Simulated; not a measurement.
# Nb2Ir2, a composed functional: a self-consistent calculation at fixed positions

Program: an electronic-structure code (development build), plane waves with its own PAW datasets. The cell matches entry 1537841 of the Crystallography Open Database, at 0.987 times its volume per atom.

## Input

Lengths are in Å, energies in eV and positions fractional. Keys for the starting density, mixing and convergence are left out.

```yaml
crystal:
  lattice:
    - [4.00952579, 0.0, 0.0]
    - [0.0, 4.00952579, 0.0]
    - [0.0, 0.0, 3.84225479]
  atoms:
    - { symbol: Nb, position: [0.0, 0.5, 0.5], spin: 1.0 }
    - { symbol: Nb, position: [0.5, 0.0, 0.5], spin: -1.0 }
    - { symbol: Ir, position: [0.5, 0.5, 0.0], spin: 1.0 }
    - { symbol: Ir, position: [0.0, 0.0, 0.0], spin: -1.0 }
kpoints:
  mp_grid: { grid: [5, 5, 5], shift: [0, 0, 0] }
magnetization:
  spin_polarized: true
scf:
  occupations: { method: fermi_dirac }
hamiltonian:
  pseudopotentials: { kind: paw }
  xc: { preset: r2scan0, exx: 0.119 }
basis:
  ecutwfc: 500
```

## Result

- Free energy: -33022.3947 eV per cell, -8255.5987 eV per atom (its zero depends on the PAW datasets)
- Energy extrapolated to zero smearing: -33022.3582 eV per cell
- Valence electrons: 60
- k-points at the start of the run: 27
- Spin: collinear, with every site's spin moment under 0.01 μB

Electrons near each atom are the smooth valence density's integral over a sphere (radii in Å: Nb 1.40, Ir 1.40). The spheres may overlap, only waves up to 11 Å⁻¹ are summed, and the values aren't ionic charges.

| Atom | Electrons |
|---|---|
| Nb 1 | 11.55 |
| Nb 2 | 11.55 |
| Ir 3 | 16.27 |
| Ir 4 | 16.27 |

Long-wave Fourier components of the smooth valence density, as its integral over the cell times exp(-iG·r), in electrons:

| h k l | d, Å | Re | Im |
|---|---|---|---|
| 0 0 1 | 3.842 | 7.27 | 0.00 |
| 1 1 0 | 2.835 | 6.21 | 0.00 |
| 1 -1 0 | 2.835 | 6.21 | 0.00 |
| 1 1 1 | 2.281 | 23.3 | 0.00 |
| 1 1 -1 | 2.281 | 23.3 | 0.00 |
| 1 -1 1 | 2.281 | 23.3 | 0.00 |
| 1 -1 -1 | 2.281 | 23.3 | 0.00 |
| 0 2 0 | 2.005 | 18.7 | 0.00 |
| 2 0 0 | 2.005 | 18.7 | 0.00 |
| 0 0 2 | 1.921 | 17.2 | 0.00 |
| 0 2 1 | 1.777 | 3.18 | 0.00 |
| 0 2 -1 | 1.777 | 3.18 | 0.00 |
| 2 0 1 | 1.777 | 3.18 | 0.00 |
| 2 0 -1 | 1.777 | 3.18 | 0.00 |

This state isn't known to be the ground state.
